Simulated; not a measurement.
# Zr6Al2Fe, PBE: a self-consistent calculation at fixed positions

Program: an electronic-structure code (development build), plane waves with its own PAW datasets. The cell is strained, with displaced atoms. It was generated, and needn't be a real material.

## Input

Lengths are in Å, energies in eV and positions fractional. Keys for the starting density, mixing and convergence are left out.

```yaml
crystal:
  lattice:
    - [8.083467, -0.006717, 0.009879]
    - [-4.047551, 7.047728, -0.010052]
    - [0.004191, -0.002505, 3.439536]
  atoms:
    - { symbol: Zr, position: [0.252038, 0.01955, 0.515178] }
    - { symbol: Zr, position: [0.776385, 0.795716, 0.503233] }
    - { symbol: Zr, position: [0.943564, 0.216735, 0.513435] }
    - { symbol: Al, position: [0.307005, 0.667813, 0.584947] }
    - { symbol: Al, position: [0.688895, 0.354825, 0.52891] }
    - { symbol: Fe, position: [0.01121, 0.025557, 0.015861] }
    - { symbol: Zr, position: [0.60948, 0.001195, 0.980639] }
    - { symbol: Zr, position: [0.389039, 0.392667, 0.008167] }
    - { symbol: Zr, position: [0.974863, 0.596408, 0.013535] }
kpoints:
  mp_grid: { grid: [3, 3, 5], shift: [0.0, 0.5, 0.5] }
magnetization:
  spin_polarized: false
scf:
  occupations: { method: fermi_dirac }
  lower_state_search: "off"
hamiltonian:
  pseudopotentials: { kind: paw }
  xc: pbe
basis:
  ecutwfc: 420
```

## Result

- Free energy: -30659.7704 eV per cell, -3406.6412 eV per atom (its zero depends on the PAW datasets)
- Energy extrapolated to zero smearing: -30659.5827 eV per cell
- Valence electrons: 94
- k-points at the start of the run: 23
- Spin: not polarised

Electrons near each atom are the smooth valence density's integral over a sphere (radii in Å: Zr 1.40, Al 1.40, Fe 1.40). The spheres may overlap, only waves up to 11 Å⁻¹ are summed, and the values aren't ionic charges.

| Atom | Electrons |
|---|---|
| Zr 1 | 10.02 |
| Zr 2 | 10.12 |
| Zr 3 | 10.20 |
| Al 4 | 2.01 |
| Al 5 | 2.19 |
| Fe 6 | 16.12 |
| Zr 7 | 10.03 |
| Zr 8 | 9.83 |
| Zr 9 | 9.96 |

Long-wave Fourier components of the smooth valence density, as its integral over the cell times exp(-iG·r), in electrons:

| h k l | d, Å | Re | Im |
|---|---|---|---|
| 0 1 0 | 7.044 | 21.4 | -4.35 |
| 1 -1 0 | 7.016 | 17.0 | 1.93 |
| 1 0 0 | 7.006 | 18.9 | 3.98 |
| 1 -2 0 | 4.064 | 1.59 | 6.81 |
| 1 1 0 | 4.058 | -0.19 | 2.04 |
| 2 -1 0 | 4.042 | -4.73 | -4.71 |
| 0 2 0 | 3.522 | 16.6 | -4.46 |
| 2 -2 0 | 3.508 | 13.6 | 0.70 |
| 2 0 0 | 3.503 | 11.9 | 7.42 |
| 0 0 1 | 3.439 | 10.5 | 0.71 |
| 0 1 -1 | 3.092 | -0.72 | -2.07 |
| 1 -1 1 | 3.092 | 2.62 | -1.66 |
| 1 0 1 | 3.089 | 1.85 | -3.75 |
| 0 1 1 | 3.089 | -0.36 | -0.62 |

This state isn't known to be the ground state.
